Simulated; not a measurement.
# Si2Pd2Hf2, revPBE with spin-orbit coupling: a self-consistent calculation at fixed positions

Program: an electronic-structure code (development build), plane waves with its own PAW datasets. The cell is a known structure type with other elements put in, at an estimated volume. It was generated, and needn't be a real material.

## Input

Lengths are in Å, energies in eV and positions fractional. Keys for the starting density, mixing and convergence are left out.

```yaml
crystal:
  lattice:
    - [3.333396, 0.0, 0.0]
    - [0.0, 3.333396, 0.0]
    - [0.0, 0.0, 7.5759]
  atoms:
    - { symbol: Si, position: [0.0, 0.0, 0.0] }
    - { symbol: Si, position: [0.5, 0.5, 0.0] }
    - { symbol: Pd, position: [0.0, 0.5, 0.615], spin: 1, spin_axis: [0.0, 0.0, 1.0] }
    - { symbol: Pd, position: [0.5, 0.0, 0.385], spin: 1, spin_axis: [0.0, 0.0, 1.0] }
    - { symbol: Hf, position: [0.0, 0.5, 0.269] }
    - { symbol: Hf, position: [0.5, 0.0, 0.731] }
kpoints:
  mp_grid: { grid: [5, 5, 3], shift: [0.5, 0.5, 0.5] }
magnetization:
  noncollinear: true
  spin_orbit: true
scf:
  occupations: { method: fermi_dirac }
hamiltonian:
  pseudopotentials: { kind: paw_fr }
  xc: revpbe
basis:
  ecutwfc: 420
```

## Result

- Free energy: -46733.7044 eV per cell, -7788.9507 eV per atom (its zero depends on the PAW datasets)
- Energy extrapolated to zero smearing: -46733.6631 eV per cell
- Valence electrons: 96
- k-points at the start of the run: 12
- Spin: spinor wavefunctions, with every site's spin moment under 0.01 μB

Electrons near each atom are the smooth valence density's integral over a sphere (radii in Å: Si 1.40, Pd 1.40, Hf 1.40). The spheres may overlap, only waves up to 11 Å⁻¹ are summed, and the values aren't ionic charges.

| Atom | Electrons |
|---|---|
| Si 1 | 4.14 |
| Si 2 | 4.14 |
| Pd 3 | 17.85 |
| Pd 4 | 17.85 |
| Hf 5 | 24.66 |
| Hf 6 | 24.66 |

Long-wave Fourier components of the smooth valence density, as the integral over the cell of the density times exp(-iG·r), in electrons:

| h k l | d, Å | Re | Im |
|---|---|---|---|
| 0 0 1 | 7.576 | -24.1 | 0.00 |
| 0 0 2 | 3.788 | -31.6 | 0.00 |
| 0 1 1 | 3.051 | 0.00 | 19.4 |
| 0 1 -1 | 3.051 | 0.00 | -19.4 |
| 1 0 1 | 3.051 | 0.00 | -19.4 |
| 1 0 -1 | 3.051 | 0.00 | 19.4 |
| 0 0 3 | 2.525 | 23.0 | 0.00 |
| 0 1 2 | 2.502 | 0.00 | 12.4 |
| 0 1 -2 | 2.502 | 0.00 | -12.4 |
| 1 0 2 | 2.502 | 0.00 | -12.4 |
| 1 0 -2 | 2.502 | 0.00 | 12.4 |
| 1 1 0 | 2.357 | -46.4 | 0.00 |
| 1 -1 0 | 2.357 | -46.4 | 0.00 |
| 1 1 1 | 2.251 | 16.9 | 0.00 |

This state isn't known to be the ground state.
